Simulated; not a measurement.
# CoSc3C4, r2SCAN +U with spin-orbit coupling: a self-consistent calculation at fixed positions

Program: an electronic-structure code (development build), plane waves with its own PAW datasets. The cell is a known structure type with other elements put in, then strained and with its atoms displaced. It was generated, and needn't be a real material.

## Input

Lengths are in Å, energies in eV and positions fractional. Keys for the starting density, mixing and convergence are left out.

```yaml
crystal:
  lattice:
    - [0.023814, 4.469052, 0.007528]
    - [3.425646, 0.018309, -0.026694]
    - [1.772652, 2.23329, -6.235695]
  atoms:
    - { symbol: Co, position: [0.997839, 0.52027, 0.99506], spin: 3, spin_axis: [0.25853, 0.32571, -0.90944] }
    - { symbol: Sc, position: [0.502366, 0.013968, 0.001174] }
    - { symbol: Sc, position: [0.788167, 0.780983, 0.386919] }
    - { symbol: Sc, position: [0.198174, 0.192092, 0.627816] }
    - { symbol: C, position: [0.479812, 0.636814, 0.752246] }
    - { symbol: C, position: [0.777839, 0.624455, 0.737494] }
    - { symbol: C, position: [0.52824, 0.374527, 0.260289] }
    - { symbol: C, position: [0.205073, 0.367518, 0.244631] }
kpoints:
  mp_grid: { grid: [4, 6, 3], shift: [0.0, 0.0, 0.0] }
magnetization:
  noncollinear: true
  spin_orbit: true
scf:
  occupations: { method: fermi_dirac }
hamiltonian:
  pseudopotentials: { kind: paw_fr }
  xc: r2scan
  hubbard:
    projectors: all-electron-ortho-atomic
    sites: [{ species: Co, l: d, u_eff: 4.38 }]
basis:
  ecutwfc: 500
```

## Result

- Free energy: -12557.9957 eV per cell, -1569.7495 eV per atom (its zero depends on the PAW datasets)
- Energy extrapolated to zero smearing: -12557.9547 eV per cell
- Valence electrons: 66
- k-points at the start of the run: 72
- Spin: spinor wavefunctions
- Total spin moment of the cell: about (0.4, 0.6, -1.6) μB

Electrons near each atom are the smooth valence density's integral over a sphere (radii in Å: Co 1.39, Sc 1.40, C 1.06). The spheres may overlap, only waves up to 11 Å⁻¹ are summed, and the values aren't ionic charges. The spin moments are the program's own, under a smooth weight round each atom that overlaps its neighbours', so an atom can show some of a neighbour's spin and they needn't add up to the total.

| Atom | Electrons | Spin moment (x, y, z), μB |
|---|---|---|
| Co 1 | 16.76 | 0.45, 0.57, -1.58 |
| Sc 2 | 9.81 | -0.01, -0.01, 0.02 |
| Sc 3 | 9.77 | 0.00, 0.00, 0.00 |
| Sc 4 | 9.69 | -0.01, -0.01, 0.03 |
| C 5 | 4.38 | 0.01, 0.01, -0.03 |
| C 6 | 4.34 | 0.01, 0.01, -0.02 |
| C 7 | 4.03 | 0.01, 0.01, -0.02 |
| C 8 | 3.99 | 0.01, 0.01, -0.04 |

Eigenvalues of the Hubbard occupation matrices (spin and orbital together):

- Co 1 3d: 0.08 0.12 0.88 0.90 0.93 0.94 0.94 0.96 0.96 0.97

Long-wave Fourier components of the smooth valence density, as its integral over the cell times exp(-iG·r), in electrons:

| h k l | d, Å | Re | Im |
|---|---|---|---|
| 0 0 1 | 6.226 | 11.2 | 1.00 |
| 1 0 0 | 4.211 | 6.31 | 0.74 |
| 1 0 1 | 4.202 | 8.94 | 0.07 |
| 0 1 1 | 3.316 | -7.41 | 0.81 |
| 0 1 0 | 3.289 | -9.62 | 1.46 |
| 0 0 2 | 3.113 | 10.3 | 0.51 |
| 1 0 -1 | 3.046 | -0.72 | -1.20 |
| 1 0 2 | 3.036 | -1.99 | 1.10 |
| 1 1 1 | 2.733 | -1.51 | 2.62 |
| 1 -1 0 | 2.705 | -1.34 | -2.49 |
| 0 1 2 | 2.662 | -10.7 | 0.30 |
| 0 1 -1 | 2.622 | -9.30 | 0.08 |
| 1 1 2 | 2.512 | -22.9 | 2.16 |
| 1 -1 -1 | 2.494 | -24.4 | -1.51 |

This state isn't known to be the ground state.
